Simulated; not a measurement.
# Mn2Sb4S8, PBE: a self-consistent calculation at fixed positions

Program: an electronic-structure code (development build), plane waves with its own PAW datasets. The cell is disordered. It was generated, and needn't be a real material.

## Input

Lengths are in Å, energies in eV and positions fractional. Keys for the starting density, mixing and convergence are left out.

```yaml
crystal:
  lattice:
    - [6.913939, 1.439611, 0.315569]
    - [-0.92941, 5.781466, 0.431886]
    - [-0.988386, -0.402448, 8.149123]
  atoms:
    - { symbol: Mn, position: [0.664071, 0.566872, 0.108856] }
    - { symbol: Mn, position: [0.233389, 0.480378, 0.176017] }
    - { symbol: Sb, position: [0.940721, 0.801903, 0.873439] }
    - { symbol: Sb, position: [0.58239, 0.871105, 0.620345] }
    - { symbol: Sb, position: [0.574057, 0.082269, 0.971258] }
    - { symbol: Sb, position: [0.26762, 0.380818, 0.593208] }
    - { symbol: S, position: [0.344894, 0.683166, 0.86504] }
    - { symbol: S, position: [0.870462, 0.71163, 0.406718] }
    - { symbol: S, position: [0.230519, 0.833991, 0.419277] }
    - { symbol: S, position: [0.905407, 0.152665, 0.563337] }
    - { symbol: S, position: [0.889364, 0.148131, 0.230813] }
    - { symbol: S, position: [0.213525, 0.994515, 0.107972] }
    - { symbol: S, position: [0.563613, 0.249388, 0.371531] }
    - { symbol: S, position: [0.00022, 0.300857, 0.890326] }
kpoints:
  mp_grid: { grid: [3, 3, 3], shift: [0.0, 0.0, 0.0] }
magnetization:
  spin_polarized: false
scf:
  occupations: { method: fermi_dirac }
  lower_state_search: "off"
hamiltonian:
  pseudopotentials: { kind: paw }
  xc: pbe
basis:
  ecutwfc: 420
```

## Result

- Free energy: -40940.0791 eV per cell, -2924.2914 eV per atom (its zero depends on the PAW datasets)
- Energy extrapolated to zero smearing: -40939.7087 eV per cell
- Valence electrons: 138
- k-points at the start of the run: 14
- Spin: not polarised

Electrons near each atom are the smooth valence density's integral over a sphere (radii in Å: Mn 1.40, Sb 1.40, S 1.32). The spheres may overlap, only waves up to 11 Å⁻¹ are summed, and the values aren't ionic charges.

| Atom | Electrons |
|---|---|
| Mn 1 | 13.77 |
| Mn 2 | 13.71 |
| Sb 3 | 12.83 |
| Sb 4 | 12.84 |
| Sb 5 | 12.83 |
| Sb 6 | 12.73 |
| S 7 | 5.09 |
| S 8 | 4.95 |
| S 9 | 5.00 |
| S 10 | 4.99 |
| S 11 | 4.95 |
| S 12 | 5.02 |
| S 13 | 5.01 |
| S 14 | 5.01 |

Long-wave Fourier components of the smooth valence density, as its integral over the cell times exp(-iG·r), in electrons:

| h k l | d, Å | Re | Im |
|---|---|---|---|
| 0 0 1 | 8.181 | 13.6 | -0.98 |
| 1 0 0 | 7.035 | -7.11 | -0.09 |
| 0 1 0 | 5.858 | -2.75 | 6.31 |
| 1 0 -1 | 5.575 | 4.06 | 8.52 |
| 1 0 1 | 5.121 | -2.44 | 9.55 |
| 0 1 1 | 4.875 | -10.3 | 21.5 |
| 0 1 -1 | 4.658 | 5.02 | -12.4 |
| 1 1 0 | 4.623 | -12.5 | 19.8 |
| 1 -1 0 | 4.389 | 6.75 | 16.1 |
| 0 0 2 | 4.090 | 13.4 | -16.7 |
| 1 1 -1 | 4.057 | 10.7 | 12.2 |
| 1 -1 -1 | 4.020 | 6.07 | -11.8 |
| 1 1 1 | 3.994 | -1.34 | -12.1 |
| 1 -1 1 | 3.731 | -10.5 | -14.9 |

This state isn't known to be the ground state.
